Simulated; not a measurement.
# O7SrNb2Li2, r2SCAN +U: a self-consistent calculation at fixed positions

Program: an electronic-structure code (development build), plane waves with its own PAW datasets. The cell is strained, with displaced atoms. It was generated, and needn't be a real material.

## Input

Lengths are in Å, energies in eV and positions fractional. Keys for the starting density, mixing and convergence are left out.

```yaml
crystal:
  lattice:
    - [-2.796219, 2.779024, -0.000556]
    - [2.80744, 0.009417, 8.940579]
    - [2.772762, 2.755598, 0.013699]
  atoms:
    - { symbol: O, position: [0.295626, 0.591526, 0.737317] }
    - { symbol: O, position: [0.703026, 0.43, 0.272971] }
    - { symbol: Sr, position: [0.984403, 0.004666, 0.995825] }
    - { symbol: O, position: [0.487401, 0.986442, 0.582773] }
    - { symbol: Nb, position: [0.36793, 0.791724, 0.627528] }
    - { symbol: Nb, position: [0.640119, 0.236642, 0.401793] }
    - { symbol: Li, position: [0.241623, 0.503794, 0.246017] }
    - { symbol: Li, position: [0.75365, 0.491576, 0.779491] }
    - { symbol: O, position: [0.12553, 0.221988, 0.400387] }
    - { symbol: O, position: [0.413082, 0.778722, 0.099477] }
    - { symbol: O, position: [0.875241, 0.780167, 0.614364] }
    - { symbol: O, position: [0.618592, 0.209608, 0.91511] }
kpoints:
  mp_grid: { grid: [5, 2, 5], shift: [0.5, 0.0, 0.5] }
magnetization:
  spin_polarized: false
scf:
  occupations: { method: gaussian, width: 0.0183 }
  lower_state_search: "off"
hamiltonian:
  pseudopotentials: { kind: paw }
  xc: r2scan
  hubbard:
    projectors: all-electron-ortho-atomic
    sites: [{ species: Nb, l: d, u_eff: 2.55 }]
basis:
  ecutwfc: 500
```

## Result

- Free energy: -17081.1667 eV per cell, -1423.4306 eV per atom (its zero depends on the PAW datasets)
- Energy extrapolated to zero smearing: -17081.1667 eV per cell
- Valence electrons: 84
- k-points at the start of the run: 26
- Spin: not polarised

Electrons near each atom are the smooth valence density's integral over a sphere (radii in Å: O 0.95, Sr 1.40, Nb 1.40, Li 1.40). The spheres may overlap, only waves up to 11 Å⁻¹ are summed, and the values aren't ionic charges.

| Atom | Electrons |
|---|---|
| O 1 | 5.87 |
| O 2 | 5.90 |
| Sr 3 | 8.08 |
| O 4 | 5.97 |
| Nb 5 | 13.09 |
| Nb 6 | 12.42 |
| Li 7 | 3.15 |
| Li 8 | 3.19 |
| O 9 | 5.84 |
| O 10 | 5.88 |
| O 11 | 5.84 |
| O 12 | 5.86 |

Eigenvalues of the Hubbard occupation matrices (for one spin):

- Nb 5 4d: 0.27 0.28 0.29 0.34 0.37
- Nb 6 4d: 0.24 0.28 0.29 0.34 0.37

Long-wave Fourier components of the smooth valence density, as the integral over the cell of the density times exp(-iG·r), in electrons:

| h k l | d, Å | Re | Im |
|---|---|---|---|
| 0 1 0 | 8.933 | 7.65 | 0.77 |
| 0 2 0 | 4.467 | -14.6 | 2.27 |
| 1 -1 0 | 3.850 | -15.1 | 0.95 |
| 1 0 0 | 3.849 | -13.7 | 1.12 |
| 0 1 1 | 3.824 | -15.8 | 5.12 |
| 0 0 1 | 3.813 | -11.0 | 3.98 |
| 1 -2 0 | 3.288 | 12.7 | 2.04 |
| 1 1 0 | 3.287 | 14.8 | -2.04 |
| 0 2 1 | 3.279 | 14.8 | -2.04 |
| 0 1 -1 | 3.257 | 14.6 | -3.35 |
| 0 3 0 | 2.978 | -11.6 | 1.94 |
| 1 -1 -1 | 2.784 | 7.69 | 5.44 |
| 1 0 1 | 2.767 | 7.87 | -1.09 |
| 1 -2 -1 | 2.662 | 5.41 | 2.27 |

This state isn't known to be the ground state.
